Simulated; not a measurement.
# Ag6Sb2, PBE: a self-consistent calculation at fixed positions

Program: an electronic-structure code (development build), plane waves with its own PAW datasets. The cell is strained, with displaced atoms. It was generated, and needn't be a real material.

## Input

Lengths are in Å, energies in eV and positions fractional. Keys for the starting density, mixing and convergence are left out.

```yaml
crystal:
  lattice:
    - [6.036007, -0.009374, 0.026586]
    - [-0.00759, 4.890964, 0.002274]
    - [0.023258, 0.002457, 5.295051]
  atoms:
    - { symbol: Ag, position: [0.241098, 0.954796, 0.886303] }
    - { symbol: Ag, position: [0.745767, 0.979452, 0.838061] }
    - { symbol: Ag, position: [0.713728, 0.46107, 0.179771] }
    - { symbol: Ag, position: [0.224409, 0.505307, 0.125655] }
    - { symbol: Sb, position: [0.022303, 0.96859, 0.303114] }
    - { symbol: Sb, position: [0.504617, 0.499097, 0.679377] }
    - { symbol: Ag, position: [0.980715, 0.478453, 0.649831] }
    - { symbol: Ag, position: [0.503492, 0.031684, 0.321408] }
kpoints:
  mp_grid: { grid: [3, 4, 4], shift: [0.0, 0.0, 0.5] }
magnetization:
  spin_polarized: false
scf:
  occupations: { method: fermi_dirac, width: 0.0195 }
  lower_state_search: "off"
hamiltonian:
  pseudopotentials: { kind: paw }
  xc: pbe
basis:
  ecutwfc: 420
```

## Result

- Free energy: -58511.1125 eV per cell, -7313.8891 eV per atom (its zero depends on the PAW datasets)
- Energy extrapolated to zero smearing: -58511.1108 eV per cell
- Valence electrons: 144
- k-points at the start of the run: 24
- Spin: not polarised

Electrons near each atom are the smooth valence density's integral over a sphere (radii in Å: Ag 1.40, Sb 1.40). The spheres may overlap, only waves up to 11 Å⁻¹ are summed, and the values aren't ionic charges.

| Atom | Electrons |
|---|---|
| Ag 1 | 18.19 |
| Ag 2 | 18.03 |
| Ag 3 | 18.09 |
| Ag 4 | 18.15 |
| Sb 5 | 13.16 |
| Sb 6 | 13.09 |
| Ag 7 | 18.01 |
| Ag 8 | 18.09 |

Long-wave Fourier components of the smooth valence density, as its integral over the cell times exp(-iG·r), in electrons:

| h k l | d, Å | Re | Im |
|---|---|---|---|
| 1 0 0 | 6.036 | -0.86 | 0.82 |
| 0 0 1 | 5.295 | 13.6 | -3.83 |
| 0 1 0 | 4.891 | -0.69 | 0.14 |
| 1 0 1 | 3.998 | -3.58 | -1.33 |
| 1 0 -1 | 3.963 | 2.65 | -15.4 |
| 1 -1 0 | 3.806 | -13.3 | -6.18 |
| 1 1 0 | 3.794 | 0.10 | 2.02 |
| 0 1 1 | 3.595 | -0.81 | 5.41 |
| 0 1 -1 | 3.591 | 11.1 | 3.67 |
| 1 -1 1 | 3.097 | -7.16 | 4.96 |
| 1 1 1 | 3.093 | 11.2 | 0.07 |
| 1 -1 -1 | 3.083 | 13.1 | 0.35 |
| 1 1 -1 | 3.075 | 7.76 | 4.38 |
| 2 0 0 | 3.018 | -6.22 | -12.2 |

This state isn't known to be the ground state.
